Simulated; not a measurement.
# Tm2Pd4Si4, PBE: a self-consistent calculation at fixed positions

Program: an electronic-structure code (development build), plane waves with its own PAW datasets. The cell matches entry 1538946 of the Crystallography Open Database, at 0.962 times its volume per atom.

## Input

Lengths are in Å, energies in eV and positions fractional. Keys for the starting density, mixing and convergence are left out.

```yaml
crystal:
  lattice:
    - [0.0, 0.0, 9.75386459]
    - [4.04486309, 0.0, 0.0]
    - [0.0, 4.04486309, 0.0]
  atoms:
    - { symbol: Tm, position: [0.0, 0.0, 0.0] }
    - { symbol: Tm, position: [0.5, 0.5, 0.5] }
    - { symbol: Pd, position: [0.25, 0.0, 0.5] }
    - { symbol: Pd, position: [0.75, 0.5, 0.0] }
    - { symbol: Pd, position: [0.25, 0.5, 0.0] }
    - { symbol: Pd, position: [0.75, 0.0, 0.5] }
    - { symbol: Si, position: [0.375, 0.0, 0.0] }
    - { symbol: Si, position: [0.875, 0.5, 0.5] }
    - { symbol: Si, position: [0.125, 0.5, 0.5] }
    - { symbol: Si, position: [0.625, 0.0, 0.0] }
kpoints:
  mp_grid: { grid: [2, 5, 5], shift: [0.0, 0.0, 0.0] }
magnetization:
  spin_polarized: true
scf:
  occupations: { method: fermi_dirac }
hamiltonian:
  pseudopotentials: { kind: paw }
  xc: pbe
basis:
  ecutwfc: 420
```

## Result

- Free energy: -56265.8527 eV per cell, -5626.5853 eV per atom (its zero depends on the PAW datasets)
- Energy extrapolated to zero smearing: -56265.5816 eV per cell
- Valence electrons: 134
- k-points at the start of the run: 26 (the crystal's symmetry wasn't imposed)
- Spin: collinear
- Total spin moment of the cell: about 2.7 μB

Electrons near each atom are the smooth valence density's integral over a sphere (radii in Å: Tm 1.40, Pd 1.40, Si 1.40). The spheres may overlap, only waves up to 11 Å⁻¹ are summed, and the values aren't ionic charges. The spin moments are the program's own, from other spheres that don't overlap.

| Atom | Electrons | Spin moment, μB |
|---|---|---|
| Tm 1 | 20.83 | 1.40 |
| Tm 2 | 20.83 | 1.40 |
| Pd 3 | 17.77 | -0.01 |
| Pd 4 | 17.77 | -0.01 |
| Pd 5 | 17.77 | -0.01 |
| Pd 6 | 17.77 | -0.01 |
| Si 7 | 3.98 | 0.00 |
| Si 8 | 3.98 | 0.00 |
| Si 9 | 3.98 | 0.00 |
| Si 10 | 3.98 | 0.00 |

Long-wave Fourier components of the smooth valence density, as its integral over the cell times exp(-iG·r), in electrons:

| h k l | d, Å | Re | Im |
|---|---|---|---|
| 2 0 0 | 4.877 | -21.5 | 0.00 |
| 1 0 1 | 3.736 | 30.1 | 0.00 |
| 1 0 -1 | 3.736 | 30.1 | 0.00 |
| 1 1 0 | 3.736 | 30.1 | 0.00 |
| 1 -1 0 | 3.736 | 30.1 | 0.00 |
| 0 1 1 | 2.860 | -10.5 | 0.00 |
| 0 1 -1 | 2.860 | -10.5 | 0.00 |
| 3 0 1 | 2.534 | 29.8 | 0.00 |
| 3 0 -1 | 2.534 | 29.8 | 0.00 |
| 3 1 0 | 2.534 | 29.8 | 0.00 |
| 3 -1 0 | 2.534 | 29.8 | 0.00 |
| 2 1 1 | 2.467 | 66.4 | 0.00 |
| 2 1 -1 | 2.467 | 66.4 | 0.00 |
| 2 -1 1 | 2.467 | 66.4 | 0.00 |

This state isn't known to be the ground state. An open f shell has many self-consistent states, and a run often ends in a higher one.
